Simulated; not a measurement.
# Ti2Pr2Ge2, PBE +U: a self-consistent calculation at fixed positions

Program: an electronic-structure code (development build), plane waves with its own PAW datasets. The cell is strained, with displaced atoms. It was generated, and needn't be a real material.

## Input

Lengths are in Å, energies in eV and positions fractional. Keys for the starting density, mixing and convergence are left out.

```yaml
crystal:
  lattice:
    - [4.202155, -0.025906, 0.0539]
    - [-0.025906, 4.049723, -0.028875]
    - [0.10306, -0.05521, 7.791079]
  atoms:
    - { symbol: Ti, position: [0.774239, 0.272161, 0.006468] }
    - { symbol: Ti, position: [0.269824, 0.818971, 0.005737] }
    - { symbol: Pr, position: [0.249763, 0.253388, 0.641321] }
    - { symbol: Pr, position: [0.730383, 0.77134, 0.329907] }
    - { symbol: Ge, position: [0.254721, 0.2508, 0.225662] }
    - { symbol: Ge, position: [0.791297, 0.74755, 0.772696] }
kpoints:
  mp_grid: { grid: [4, 5, 3], shift: [0.0, 0.5, 0.5] }
magnetization:
  spin_polarized: true
scf:
  occupations: { method: fermi_dirac }
hamiltonian:
  pseudopotentials: { kind: paw }
  xc: pbe
  hubbard:
    projectors: all-electron-ortho-atomic
    sites:
      - { species: Pr, l: f, u_eff: 2.53 }
      - { species: Ti, l: d, u_eff: 6.31 }
basis:
  ecutwfc: 420
```

## Result

- Free energy: -27451.1861 eV per cell, -4575.1977 eV per atom (its zero depends on the PAW datasets)
- Energy extrapolated to zero smearing: -27451.1466 eV per cell
- Valence electrons: 78
- k-points at the start of the run: 31
- Spin: collinear
- Total spin moment of the cell: about 9.9 μB

Electrons near each atom are the smooth valence density's integral over a sphere (radii in Å: Ti 1.40, Pr 1.40, Ge 1.40). The spheres may overlap, only waves up to 11 Å⁻¹ are summed, and the values aren't ionic charges. The spin moments are the program's own, from other spheres that don't overlap.

| Atom | Electrons | Spin moment, μB |
|---|---|---|
| Ti 1 | 10.97 | 1.78 |
| Ti 2 | 10.99 | 1.62 |
| Pr 3 | 10.43 | 2.21 |
| Pr 4 | 10.50 | 2.25 |
| Ge 5 | 13.33 | -0.11 |
| Ge 6 | 13.17 | -0.15 |

Long-wave Fourier components of the smooth valence density, as its integral over the cell times exp(-iG·r), in electrons:

| h k l | d, Å | Re | Im |
|---|---|---|---|
| 0 0 1 | 7.788 | 13.3 | -1.97 |
| 1 0 0 | 4.201 | 1.87 | -0.49 |
| 0 1 0 | 4.049 | 3.18 | -0.80 |
| 0 0 2 | 3.894 | -9.71 | -2.59 |
| 1 0 1 | 3.738 | -8.21 | 4.83 |
| 1 0 -1 | 3.658 | 10.2 | -2.95 |
| 0 1 -1 | 3.613 | 11.8 | 1.43 |
| 0 1 1 | 3.572 | -7.87 | -0.86 |
| 1 -1 0 | 2.933 | 15.3 | -3.48 |
| 1 1 0 | 2.898 | -16.4 | -3.05 |
| 1 0 2 | 2.893 | -16.5 | -1.35 |
| 0 1 -2 | 2.827 | 16.7 | -2.81 |
| 1 0 -2 | 2.820 | 13.0 | -1.66 |
| 0 1 2 | 2.787 | -12.9 | -1.80 |

This state isn't known to be the ground state. An open f shell has many self-consistent states, and a run often ends in a higher one.
